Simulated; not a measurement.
# Na4HgP2, r2SCAN: a self-consistent calculation at fixed positions

Program: an electronic-structure code (development build), plane waves with its own PAW datasets. The cell is disordered. It was generated, and needn't be a real material.

## Input

Lengths are in Å, energies in eV and positions fractional. Keys for the starting density, mixing and convergence are left out.

```yaml
crystal:
  lattice:
    - [5.647557, -0.429737, 0.366636]
    - [-0.367382, 5.787258, -1.484539]
    - [0.805523, 0.062897, 6.367005]
  atoms:
    - { symbol: Na, position: [0.905643, 0.181908, 0.159625] }
    - { symbol: Na, position: [0.475682, 0.314377, 0.91491] }
    - { symbol: Hg, position: [0.051992, 0.138743, 0.598952] }
    - { symbol: P, position: [0.577969, 0.822026, 0.907378] }
    - { symbol: P, position: [0.996895, 0.686775, 0.361717] }
    - { symbol: Na, position: [0.066107, 0.664385, 0.846704] }
    - { symbol: Na, position: [0.509755, 0.861076, 0.466201] }
kpoints:
  mp_grid: { grid: [3, 3, 3], shift: [0.0, 0.0, 0.0] }
magnetization:
  spin_polarized: false
scf:
  occupations: { method: tetrahedron }
  lower_state_search: "off"
hamiltonian:
  pseudopotentials: { kind: paw }
  xc: r2scan
basis:
  ecutwfc: 500
```

## Result

- Free energy: -21300.8217 eV per cell, -3042.9745 eV per atom (its zero depends on the PAW datasets)
- Valence electrons: 66
- k-points at the start of the run: 14
- Spin: not polarised

Electrons near each atom are the smooth valence density's integral over a sphere (radii in Å: Na 1.40, Hg 1.40, P 1.39). The spheres may overlap, only waves up to 11 Å⁻¹ are summed, and the values aren't ionic charges.

| Atom | Electrons |
|---|---|
| Na 1 | 8.22 |
| Na 2 | 8.19 |
| Hg 3 | 18.56 |
| P 4 | 4.10 |
| P 5 | 4.08 |
| Na 6 | 8.24 |
| Na 7 | 8.23 |

Long-wave Fourier components of the smooth valence density, as its integral over the cell times exp(-iG·r), in electrons:

| h k l | d, Å | Re | Im |
|---|---|---|---|
| 0 0 1 | 6.145 | -5.56 | 11.8 |
| 0 1 0 | 5.770 | 12.5 | -7.63 |
| 1 0 0 | 5.541 | 14.9 | -3.13 |
| 0 1 -1 | 4.769 | -15.9 | -0.52 |
| 1 0 1 | 4.482 | 0.41 | 7.54 |
| 1 -1 0 | 4.235 | 4.50 | 11.2 |
| 1 -1 1 | 4.069 | -0.67 | -4.48 |
| 1 0 -1 | 3.825 | -16.0 | 1.24 |
| 0 1 1 | 3.805 | -12.2 | -2.50 |
| 1 1 0 | 3.794 | 4.05 | -7.80 |
| 1 1 -1 | 3.285 | 7.45 | 21.7 |
| 1 1 1 | 3.175 | 0.20 | 19.1 |
| 1 -1 -1 | 3.100 | -11.8 | -17.6 |
| 0 0 2 | 3.073 | 8.62 | 0.39 |

This state isn't known to be the ground state.
